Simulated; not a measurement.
# Br8Dy4, r2SCAN: a self-consistent calculation at fixed positions

Program: an electronic-structure code (development build), plane waves with its own PAW datasets. The cell is a known structure type with other elements put in, then strained and with its atoms displaced. It was generated, and needn't be a real material.

## Input

Lengths are in Å, energies in eV and positions fractional. Keys for the starting density, mixing and convergence are left out.

```yaml
crystal:
  lattice:
    - [9.197319, 0.197994, -0.006633]
    - [0.166193, 7.843842, 0.114766]
    - [-0.003318, 0.068401, 4.667574]
  atoms:
    - { symbol: Br, position: [0.835342, 0.025306, 0.260598] }
    - { symbol: Br, position: [0.164741, 0.97315, 0.751314] }
    - { symbol: Br, position: [0.336933, 0.475755, 0.751914] }
    - { symbol: Br, position: [0.662492, 0.520235, 0.269229] }
    - { symbol: Br, position: [0.427672, 0.14689, 0.274556] }
    - { symbol: Br, position: [0.566657, 0.856605, 0.739646] }
    - { symbol: Br, position: [0.933548, 0.353205, 0.76235] }
    - { symbol: Br, position: [0.065206, 0.644102, 0.247046] }
    - { symbol: Dy, position: [0.115603, 0.244379, 0.253242] }
    - { symbol: Dy, position: [0.881342, 0.74253, 0.752094] }
    - { symbol: Dy, position: [0.617472, 0.256248, 0.749837] }
    - { symbol: Dy, position: [0.384002, 0.740793, 0.245087] }
kpoints:
  mp_grid: { grid: [2, 3, 4], shift: [0.0, 0.0, 0.5] }
magnetization:
  spin_polarized: false
scf:
  occupations: { method: fermi_dirac }
  lower_state_search: standard
hamiltonian:
  pseudopotentials: { kind: paw }
  xc: r2scan
basis:
  ecutwfc: 500
```

## Result

- Free energy: -64821.6908 eV per cell, -5401.8076 eV per atom (its zero depends on the PAW datasets)
- Energy extrapolated to zero smearing: -64820.9385 eV per cell
- Valence electrons: 136
- k-points at the start of the run: 12
- Spin: not polarised

Electrons near each atom are the smooth valence density's integral over a sphere (radii in Å: Br 1.40, Dy 1.40). The spheres may overlap, only waves up to 11 Å⁻¹ are summed, and the values aren't ionic charges.

| Atom | Electrons |
|---|---|
| Br 1 | 6.13 |
| Br 2 | 6.13 |
| Br 3 | 6.15 |
| Br 4 | 6.15 |
| Br 5 | 6.20 |
| Br 6 | 6.20 |
| Br 7 | 6.21 |
| Br 8 | 6.20 |
| Dy 9 | 17.83 |
| Dy 10 | 17.83 |
| Dy 11 | 17.82 |
| Dy 12 | 17.82 |

Long-wave Fourier components of the smooth valence density, as its integral over the cell times exp(-iG·r), in electrons:

| h k l | d, Å | Re | Im |
|---|---|---|---|
| 1 0 0 | 9.191 | -0.09 | 0.21 |
| 0 1 0 | 7.836 | -1.99 | -0.27 |
| 1 1 0 | 6.093 | 0.04 | -1.07 |
| 1 -1 0 | 5.841 | 0.09 | -0.54 |
| 0 0 1 | 4.666 | -1.08 | 0.10 |
| 2 0 0 | 4.596 | 10.3 | 0.30 |
| 1 0 -1 | 4.165 | 33.8 | -0.26 |
| 1 0 1 | 4.157 | -31.9 | -0.74 |
| 0 1 1 | 4.062 | -0.87 | 0.26 |
| 2 1 0 | 4.040 | -47.6 | -1.50 |
| 0 1 -1 | 3.958 | -0.45 | 1.87 |
| 0 2 0 | 3.918 | -47.2 | -2.71 |
| 2 -1 0 | 3.892 | 46.0 | -1.28 |
| 1 1 1 | 3.743 | -31.0 | -1.25 |

This state isn't known to be the ground state.
